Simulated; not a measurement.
# Si2S2Zr2, revPBE: a self-consistent calculation at fixed positions

Program: an electronic-structure code (development build), plane waves with its own PAW datasets. The cell is a known structure type with other elements put in, at an estimated volume. It was generated, and needn't be a real material.

## Input

Lengths are in Å, energies in eV and positions fractional. Keys for the starting density, mixing and convergence are left out.

```yaml
crystal:
  lattice:
    - [3.538661, 0.0, 0.0]
    - [0.0, 3.538661, 0.0]
    - [0.0, 0.0, 8.163137]
  atoms:
    - { symbol: Si, position: [0.0, 0.0, 0.0] }
    - { symbol: Si, position: [0.5, 0.5, 0.0] }
    - { symbol: S, position: [0.5, 0.0, 0.6219] }
    - { symbol: S, position: [0.0, 0.5, 0.3781] }
    - { symbol: Zr, position: [0.5, 0.0, 0.2574] }
    - { symbol: Zr, position: [0.0, 0.5, 0.7426] }
kpoints:
  mp_grid: { grid: [5, 5, 3], shift: [0.5, 0.5, 0.0] }
magnetization:
  spin_polarized: false
scf:
  occupations: { method: fermi_dirac }
  lower_state_search: "off"
hamiltonian:
  pseudopotentials: { kind: paw }
  xc: revpbe
basis:
  ecutwfc: 420
```

## Result

- Free energy: -11469.5622 eV per cell, -1911.5937 eV per atom (its zero depends on the PAW datasets)
- Energy extrapolated to zero smearing: -11469.5392 eV per cell
- Valence electrons: 44
- k-points at the start of the run: 12
- Spin: not polarised

Electrons near each atom are the smooth valence density's integral over a sphere (radii in Å: Si 1.40, S 1.32, Zr 1.40). The spheres may overlap, only waves up to 11 Å⁻¹ are summed, and the values aren't ionic charges.

| Atom | Electrons |
|---|---|
| Si 1 | 3.70 |
| Si 2 | 3.70 |
| S 3 | 5.42 |
| S 4 | 5.42 |
| Zr 5 | 10.10 |
| Zr 6 | 10.10 |

Long-wave Fourier components of the smooth valence density, as its integral over the cell times exp(-iG·r), in electrons:

| h k l | d, Å | Re | Im |
|---|---|---|---|
| 0 0 1 | 8.163 | -1.93 | 0.00 |
| 0 0 2 | 4.082 | -11.4 | 0.00 |
| 0 1 1 | 3.247 | 0.00 | -8.72 |
| 0 1 -1 | 3.247 | 0.00 | 8.72 |
| 1 0 1 | 3.247 | 0.00 | 8.72 |
| 1 0 -1 | 3.247 | 0.00 | -8.72 |
| 0 0 3 | 2.721 | 5.67 | 0.00 |
| 0 1 2 | 2.674 | 0.00 | -3.39 |
| 0 1 -2 | 2.674 | 0.00 | 3.39 |
| 1 0 2 | 2.674 | 0.00 | 3.39 |
| 1 0 -2 | 2.674 | 0.00 | -3.39 |
| 1 1 0 | 2.502 | -11.7 | 0.00 |
| 1 -1 0 | 2.502 | -11.7 | 0.00 |
| 1 1 1 | 2.392 | 3.54 | 0.00 |

This state isn't known to be the ground state.
